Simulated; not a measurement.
# Cs2Cu4Br6, a composed functional: a self-consistent calculation at fixed positions

Program: an electronic-structure code (development build), plane waves with its own PAW datasets. The cell matches entry 7246303 of the Crystallography Open Database, at 0.972 times its volume per atom.

## Input

Lengths are in Å, energies in eV and positions fractional. Keys for the starting density, mixing and convergence are left out.

```yaml
crystal:
  lattice:
    - [4.88903113, 6.11562262, 0.0]
    - [4.88903113, -6.11562262, 0.0]
    - [0.0, 0.0, -5.75833729]
  atoms:
    - { symbol: Cs, position: [0.678, 0.322, 0.75] }
    - { symbol: Cs, position: [0.322, 0.678, 0.25] }
    - { symbol: Cu, position: [0.844, 0.844, 0.0] }
    - { symbol: Cu, position: [0.156, 0.156, 0.5] }
    - { symbol: Cu, position: [0.156, 0.156, 0.0] }
    - { symbol: Cu, position: [0.844, 0.844, 0.5] }
    - { symbol: Br, position: [0.1181, 0.8819, 0.75] }
    - { symbol: Br, position: [0.8819, 0.1181, 0.25] }
    - { symbol: Br, position: [0.596, 0.8332, 0.75] }
    - { symbol: Br, position: [0.404, 0.1668, 0.25] }
    - { symbol: Br, position: [0.8332, 0.596, 0.25] }
    - { symbol: Br, position: [0.1668, 0.404, 0.75] }
kpoints:
  mp_grid: { grid: [3, 3, 3], shift: [0.5, 0.5, 0.0] }
magnetization:
  spin_polarized: false
scf:
  occupations: { method: fermi_dirac, width: 0.0615 }
  lower_state_search: "off"
hamiltonian:
  pseudopotentials: { kind: paw }
  xc: { exchange: r2scan, correlation: pbesol }
basis:
  ecutwfc: 500
```

## Result

- Free energy: -54741.9353 eV per cell, -4561.8279 eV per atom (its zero depends on the PAW datasets)
- Energy extrapolated to zero smearing: -54741.9353 eV per cell
- Valence electrons: 136
- k-points at the start of the run: 8
- Spin: not polarised

Electrons near each atom are the smooth valence density's integral over a sphere (radii in Å: Cs 1.40, Cu 1.40, Br 1.40). The spheres may overlap, only waves up to 11 Å⁻¹ are summed, and the values aren't ionic charges.

| Atom | Electrons |
|---|---|
| Cs 1 | 6.70 |
| Cs 2 | 6.70 |
| Cu 3 | 18.50 |
| Cu 4 | 18.50 |
| Cu 5 | 18.50 |
| Cu 6 | 18.50 |
| Br 7 | 6.25 |
| Br 8 | 6.25 |
| Br 9 | 6.21 |
| Br 10 | 6.21 |
| Br 11 | 6.21 |
| Br 12 | 6.21 |

Long-wave Fourier components of the smooth valence density, as its integral over the cell times exp(-iG·r), in electrons:

| h k l | d, Å | Re | Im |
|---|---|---|---|
| 0 1 0 | 7.638 | 38.9 | 0.00 |
| 1 0 0 | 7.638 | 38.9 | 0.00 |
| 1 -1 0 | 6.116 | 65.2 | 0.00 |
| 1 1 0 | 4.889 | -22.9 | 0.00 |
| 0 1 1 | 4.598 | 0.18 | 0.00 |
| 0 1 -1 | 4.598 | -0.18 | 0.00 |
| 1 0 1 | 4.598 | -0.18 | 0.00 |
| 1 0 -1 | 4.598 | 0.18 | 0.00 |
| 1 -1 1 | 4.192 | -1.43 | 0.00 |
| 1 -1 -1 | 4.192 | 1.43 | 0.00 |
| 0 2 0 | 3.819 | -30.2 | 0.00 |
| 2 0 0 | 3.819 | -30.2 | 0.00 |
| 1 -2 0 | 3.763 | 41.1 | 0.00 |
| 2 -1 0 | 3.763 | 41.1 | 0.00 |

This state isn't known to be the ground state.
